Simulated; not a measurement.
# Ca16S15, r2SCAN: a self-consistent calculation at fixed positions

Program: an electronic-structure code (development build), plane waves with its own PAW datasets. The cell is a crystal's, with a point defect. It was generated, and needn't be a real material.

## Input

Lengths are in Å, energies in eV and positions fractional. Keys for the starting density, mixing and convergence are left out.

```yaml
crystal:
  lattice:
    - [-5.657382, 5.657382, 5.657382]
    - [5.657382, -5.657382, 5.657382]
    - [5.657382, 5.657382, -5.657382]
  atoms:
    - { symbol: Ca, position: [0.0, 0.0, 0.0], spin: 0.1667 }
    - { symbol: Ca, position: [0.0, 0.25, 0.75], spin: 0.1667 }
    - { symbol: Ca, position: [0.0, 0.5, 0.5] }
    - { symbol: Ca, position: [0.0, 0.75, 0.25] }
    - { symbol: Ca, position: [0.25, 0.0, 0.75], spin: 0.1667 }
    - { symbol: Ca, position: [0.25, 0.25, 0.5] }
    - { symbol: Ca, position: [0.25, 0.5, 0.25], spin: 0.1667 }
    - { symbol: Ca, position: [0.25, 0.75, 0.0] }
    - { symbol: Ca, position: [0.5, 0.0, 0.5] }
    - { symbol: Ca, position: [0.5, 0.25, 0.25], spin: 0.1667 }
    - { symbol: Ca, position: [0.5, 0.5, 0.0], spin: 0.1667 }
    - { symbol: Ca, position: [0.5, 0.75, 0.75] }
    - { symbol: Ca, position: [0.75, 0.0, 0.25] }
    - { symbol: Ca, position: [0.75, 0.25, 0.0] }
    - { symbol: Ca, position: [0.75, 0.5, 0.75] }
    - { symbol: Ca, position: [0.75, 0.75, 0.5] }
    - { symbol: S, position: [0.5, 0.5, 0.5] }
    - { symbol: S, position: [0.5, 0.75, 0.25] }
    - { symbol: S, position: [0.5, 0.0, 0.0] }
    - { symbol: S, position: [0.5, 0.25, 0.75] }
    - { symbol: S, position: [0.75, 0.5, 0.25] }
    - { symbol: S, position: [0.75, 0.75, 0.0] }
    - { symbol: S, position: [0.75, 0.0, 0.75] }
    - { symbol: S, position: [0.75, 0.25, 0.5] }
    - { symbol: S, position: [0.0, 0.5, 0.0] }
    - { symbol: S, position: [0.0, 0.75, 0.75] }
    - { symbol: S, position: [0.0, 0.0, 0.5] }
    - { symbol: S, position: [0.0, 0.25, 0.25] }
    - { symbol: S, position: [0.25, 0.5, 0.75] }
    - { symbol: S, position: [0.25, 0.75, 0.5] }
    - { symbol: S, position: [0.25, 0.0, 0.25] }
kpoints:
  mp_grid: { grid: [3, 3, 3], shift: [0.5, 0.5, 0.5] }
magnetization:
  spin_polarized: true
scf:
  occupations: { method: gaussian, width: 0.0132 }
hamiltonian:
  pseudopotentials: { kind: paw }
  xc: r2scan
basis:
  ecutwfc: 500
total_charge: 1
```

## Result

- Free energy: -42815.3995 eV per cell, -1381.1419 eV per atom (its zero depends on the PAW datasets)
- Energy extrapolated to zero smearing: -42815.3995 eV per cell
- Valence electrons: 249
- k-points at the start of the run: 4
- Spin: collinear

Electrons near each atom are the smooth valence density's integral over a sphere (radii in Å: Ca 1.40, S 1.32). The spheres may overlap, only waves up to 11 Å⁻¹ are summed, and the values aren't ionic charges. The spin moments are the program's own, from other spheres that don't overlap.

| Atom | Electrons | Spin moment, μB |
|---|---|---|
| Ca 1 | 8.42 | 0.02 |
| Ca 2 | 8.42 | 0.02 |
| Ca 3 | 8.44 | 0.00 |
| Ca 4 | 8.44 | 0.00 |
| Ca 5 | 8.42 | 0.02 |
| Ca 6 | 8.45 | 0.00 |
| Ca 7 | 8.42 | 0.02 |
| Ca 8 | 8.45 | 0.00 |
| Ca 9 | 8.44 | 0.00 |
| Ca 10 | 8.42 | 0.02 |
| Ca 11 | 8.42 | 0.02 |
| Ca 12 | 8.44 | 0.00 |
| Ca 13 | 8.44 | 0.00 |
| Ca 14 | 8.45 | 0.00 |
| Ca 15 | 8.44 | 0.00 |
| Ca 16 | 8.45 | 0.00 |
| S 17 | 5.43 | 0.01 |
| S 18 | 5.43 | 0.01 |
| S 19 | 5.43 | 0.01 |
| S 20 | 5.43 | 0.01 |
| S 21 | 5.43 | 0.01 |
| S 22 | 5.43 | 0.00 |
| S 23 | 5.43 | 0.01 |
| S 24 | 5.43 | 0.00 |
| S 25 | 5.43 | 0.01 |
| S 26 | 5.43 | 0.01 |
| S 27 | 5.43 | 0.01 |
| S 28 | 5.43 | 0.01 |
| S 29 | 5.43 | 0.01 |
| S 30 | 5.43 | 0.00 |
| S 31 | 5.43 | 0.01 |

Long-wave Fourier components of the smooth valence density, as its integral over the cell times exp(-iG·r), in electrons:

| h k l | d, Å | Re | Im |
|---|---|---|---|
| 1 0 0 | 8.001 | 0.00 | 5.57 |
| 0 0 1 | 8.001 | -5.57 | 0.00 |
| 0 1 0 | 8.001 | 0.00 | 5.57 |
| 0 1 -1 | 8.001 | 0.00 | 5.57 |
| 1 0 -1 | 8.001 | 0.00 | 5.57 |
| 1 -1 0 | 8.001 | -5.57 | 0.00 |
| 1 1 -1 | 5.657 | 5.05 | 0.00 |
| 1 -1 1 | 5.657 | -5.05 | 0.00 |
| 1 -1 -1 | 5.657 | -5.05 | 0.00 |
| 1 1 0 | 4.619 | 4.48 | 0.00 |
| 1 1 -2 | 4.619 | 4.48 | 0.00 |
| 0 1 1 | 4.619 | 0.00 | 4.48 |
| 0 1 -2 | 4.619 | 0.00 | 4.48 |
| 0 2 -1 | 4.619 | 4.48 | 0.00 |

This state isn't known to be the ground state.
